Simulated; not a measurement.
# HSi2Ga2Ca2, r2SCAN: a self-consistent calculation at fixed positions

Program: an electronic-structure code (development build), plane waves with its own PAW datasets. The cell is a crystal's, with a point defect. It was generated, and needn't be a real material.

## Input

Lengths are in Å, energies in eV and positions fractional. Keys for the starting density, mixing and convergence are left out.

```yaml
crystal:
  lattice:
    - [3.884972, -0.065442, -4.596929]
    - [-1.966997, 3.48514, 0.027627]
    - [3.935026, 0.037734, 4.639924]
  atoms:
    - { symbol: H, position: [0.359144, 0.33801, 0.287546] }
    - { symbol: Si, position: [0.433719, 0.674423, 0.880563] }
    - { symbol: Si, position: [0.935607, 0.659417, 0.391371] }
    - { symbol: Ga, position: [0.052732, 0.301703, 0.61597] }
    - { symbol: Ga, position: [0.541824, 0.338017, 0.141617] }
    - { symbol: Ca, position: [0.008013, 0.003423, 0.002397] }
    - { symbol: Ca, position: [0.50168, 0.998772, 0.489052] }
kpoints:
  mp_grid: { grid: [4, 5, 3], shift: [0.0, 0.0, 0.0] }
magnetization:
  spin_polarized: false
scf:
  occupations: { method: fermi_dirac, width: 0.0834 }
  lower_state_search: "off"
hamiltonian:
  pseudopotentials: { kind: paw }
  xc: r2scan
basis:
  ecutwfc: 500
```

## Result

- Free energy: -12520.5285 eV per cell, -1788.6469 eV per atom (its zero depends on the PAW datasets)
- Energy extrapolated to zero smearing: -12520.5113 eV per cell
- Valence electrons: 55
- k-points at the start of the run: 31
- Spin: not polarised

Electrons near each atom are the smooth valence density's integral over a sphere (radii in Å: H 0.66, Si 1.40, Ga 1.40, Ca 1.40). The spheres may overlap, only waves up to 11 Å⁻¹ are summed, and the values aren't ionic charges.

| Atom | Electrons |
|---|---|
| H 1 | 0.76 |
| Si 2 | 3.48 |
| Si 3 | 3.53 |
| Ga 4 | 12.46 |
| Ga 5 | 12.64 |
| Ca 6 | 8.47 |
| Ca 7 | 8.49 |

Long-wave Fourier components of the smooth valence density, as its integral over the cell times exp(-iG·r), in electrons:

| h k l | d, Å | Re | Im |
|---|---|---|---|
| 0 0 1 | 5.528 | -1.65 | -2.64 |
| 1 0 0 | 5.421 | -0.76 | -1.78 |
| 1 0 -1 | 4.617 | -7.89 | -10.4 |
| 1 -1 0 | 3.689 | 3.54 | 0.32 |
| 0 1 -1 | 3.653 | 0.40 | -0.17 |
| 0 1 0 | 3.478 | 2.16 | -15.6 |
| 1 -1 1 | 3.419 | -1.78 | -13.4 |
| 1 0 1 | 3.398 | 1.70 | 15.1 |
| 1 0 -2 | 2.826 | 3.56 | 0.54 |
| 1 -1 -1 | 2.808 | 25.8 | -8.61 |
| 2 0 -1 | 2.783 | -1.13 | 2.19 |
| 0 0 2 | 2.764 | 9.08 | -14.6 |
| 2 -1 0 | 2.749 | 12.9 | 14.3 |
| 1 1 -1 | 2.749 | 8.79 | 14.7 |

This state isn't known to be the ground state.
